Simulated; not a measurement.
# O6Ga2In2, r2SCAN with spin-orbit coupling: a self-consistent calculation at fixed positions

Program: an electronic-structure code (development build), plane waves with its own PAW datasets. The cell matches entry 4031807 of the Crystallography Open Database, at 1.024 times its volume per atom.

## Input

Lengths are in Å, energies in eV and positions fractional. Keys for the starting density, mixing and convergence are left out.

```yaml
crystal:
  lattice:
    - [1.668175, 2.889359, 0.0]
    - [-1.668175, 2.889359, 0.0]
    - [0.0, 0.0, 12.134836]
  atoms:
    - { symbol: O, position: [0.3333, 0.3334, 0.0861] }
    - { symbol: O, position: [0.6666, 0.6667, 0.5861] }
    - { symbol: O, position: [0.3333, 0.3334, 0.4139] }
    - { symbol: O, position: [0.6667, 0.6667, 0.9139] }
    - { symbol: O, position: [0.0, 0.0, 0.25] }
    - { symbol: O, position: [0.0, 0.0, 0.75] }
    - { symbol: Ga, position: [0.3333, 0.3334, 0.25] }
    - { symbol: Ga, position: [0.6666, 0.6667, 0.75] }
    - { symbol: In, position: [0.0, 0.0, 0.0] }
    - { symbol: In, position: [0.0, 0.0, 0.5] }
kpoints:
  mp_grid: { grid: [6, 6, 2], shift: [0.0, 0.0, 0.5] }
magnetization:
  noncollinear: true
  spin_orbit: true
scf:
  occupations: { method: methfessel_paxton, width: 0.035 }
hamiltonian:
  pseudopotentials: { kind: paw_fr }
  xc: r2scan
basis:
  ecutwfc: 500
```

## Result

- Free energy: -22195.3418 eV per cell, -2219.5342 eV per atom (its zero depends on the PAW datasets)
- Energy extrapolated to zero smearing: -22195.3418 eV per cell
- Valence electrons: 88
- k-points at the start of the run: 36
- Spin: spinor wavefunctions, with every site's spin moment under 0.01 μB

Electrons near each atom are the smooth valence density's integral over a sphere (radii in Å: O 0.95, Ga 1.40, In 1.40). The spheres may overlap, only waves up to 11 Å⁻¹ are summed, and the values aren't ionic charges.

| Atom | Electrons |
|---|---|
| O 1 | 5.77 |
| O 2 | 5.76 |
| O 3 | 5.76 |
| O 4 | 5.77 |
| O 5 | 5.78 |
| O 6 | 5.78 |
| Ga 7 | 12.80 |
| Ga 8 | 12.80 |
| In 9 | 11.60 |
| In 10 | 11.60 |

Long-wave Fourier components of the smooth valence density, as its integral over the cell times exp(-iG·r), in electrons:

| h k l | d, Å | Re | Im |
|---|---|---|---|
| 0 0 2 | 6.067 | -1.69 | 0.00 |
| 0 0 4 | 3.034 | 32.0 | 0.00 |
| 0 1 0 | 2.889 | 5.85 | 0.01 |
| 1 0 0 | 2.889 | 5.85 | 0.00 |
| 1 1 0 | 2.889 | 5.86 | 0.00 |
| 0 1 1 | 2.811 | -22.9 | 0.01 |
| 0 1 -1 | 2.811 | 22.9 | -0.01 |
| 1 0 1 | 2.811 | -22.9 | 0.00 |
| 1 0 -1 | 2.811 | 22.9 | 0.01 |
| 1 1 1 | 2.811 | 22.9 | 0.00 |
| 1 1 -1 | 2.811 | -22.9 | 0.00 |
| 0 1 2 | 2.609 | 9.49 | 0.00 |
| 0 1 -2 | 2.609 | 9.49 | 0.00 |
| 1 0 2 | 2.609 | 9.49 | 0.00 |

This state isn't known to be the ground state.
